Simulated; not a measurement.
# N7Be4Si4, PBE: a self-consistent calculation at fixed positions

Program: an electronic-structure code (development build), plane waves with its own PAW datasets. The cell is a crystal's, with a point defect. It was generated, and needn't be a real material.

## Input

Lengths are in Å, energies in eV and positions fractional. Keys for the starting density, mixing and convergence are left out.

```yaml
crystal:
  lattice:
    - [5.037779, 0.014358, 0.000137]
    - [0.016579, 5.827461, -0.011766]
    - [0.000129, -0.009569, 4.762256]
  atoms:
    - { symbol: "N", position: [0.899117, 0.870937, 0.894079] }
    - { symbol: "N", position: [0.414485, 0.623971, 0.879879] }
    - { symbol: "N", position: [0.598592, 0.369361, 0.376184] }
    - { symbol: Be, position: [0.094869, 0.623174, 0.99996] }
    - { symbol: Be, position: [0.924959, 0.377334, 0.498105] }
    - { symbol: Be, position: [0.413941, 0.137189, 0.511865] }
    - { symbol: Be, position: [0.593525, 0.878405, 0.004114] }
    - { symbol: "N", position: [0.083031, 0.621601, 0.377954] }
    - { symbol: "N", position: [0.919436, 0.374646, 0.871581] }
    - { symbol: "N", position: [0.418272, 0.128958, 0.874481] }
    - { symbol: "N", position: [0.575391, 0.871314, 0.380878] }
    - { symbol: Si, position: [0.088012, 0.114865, 0.99817] }
    - { symbol: Si, position: [0.90679, 0.879949, 0.500854] }
    - { symbol: Si, position: [0.419353, 0.618282, 0.506316] }
    - { symbol: Si, position: [0.594179, 0.378614, 0.008791] }
kpoints:
  mp_grid: { grid: [4, 3, 4], shift: [0.5, 0.5, 0.0] }
magnetization:
  spin_polarized: false
scf:
  occupations: { method: gaussian, width: 0.1091 }
  lower_state_search: "off"
hamiltonian:
  pseudopotentials: { kind: paw }
  xc: pbe
basis:
  ecutwfc: 420
```

## Result

- Free energy: -5615.0788 eV per cell, -374.3386 eV per atom (its zero depends on the PAW datasets)
- Energy extrapolated to zero smearing: -5615.0637 eV per cell
- Valence electrons: 59
- k-points at the start of the run: 24
- Spin: not polarised

Electrons near each atom are the smooth valence density's integral over a sphere (radii in Å: N 1.02, Be 1.31, Si 1.40). The spheres may overlap, only waves up to 11 Å⁻¹ are summed, and the values aren't ionic charges.

| Atom | Electrons |
|---|---|
| N 1 | 5.20 |
| N 2 | 5.22 |
| N 3 | 5.23 |
| Be 4 | 3.19 |
| Be 5 | 2.88 |
| Be 6 | 2.70 |
| Be 7 | 3.37 |
| N 8 | 5.16 |
| N 9 | 5.18 |
| N 10 | 5.20 |
| N 11 | 5.20 |
| Si 12 | 4.63 |
| Si 13 | 4.46 |
| Si 14 | 5.18 |
| Si 15 | 5.27 |

Long-wave Fourier components of the smooth valence density, as its integral over the cell times exp(-iG·r), in electrons:

| h k l | d, Å | Re | Im |
|---|---|---|---|
| 0 1 0 | 5.827 | -3.39 | 3.05 |
| 1 0 0 | 5.038 | -3.80 | 2.86 |
| 0 0 1 | 4.762 | 3.30 | 2.88 |
| 1 1 0 | 3.822 | 0.45 | 3.71 |
| 1 -1 0 | 3.800 | -2.25 | -0.56 |
| 0 1 -1 | 3.695 | -0.02 | -5.28 |
| 0 1 1 | 3.680 | 4.22 | -1.85 |
| 1 0 1 | 3.461 | 3.72 | 0.59 |
| 1 0 -1 | 3.461 | 0.92 | -3.02 |
| 1 1 -1 | 2.984 | -1.61 | -2.25 |
| 1 1 1 | 2.977 | 2.49 | -2.18 |
| 1 -1 1 | 2.974 | 2.09 | 2.49 |
| 1 -1 -1 | 2.967 | 4.08 | -2.10 |
| 0 2 0 | 2.914 | -0.22 | 3.37 |

This state isn't known to be the ground state.
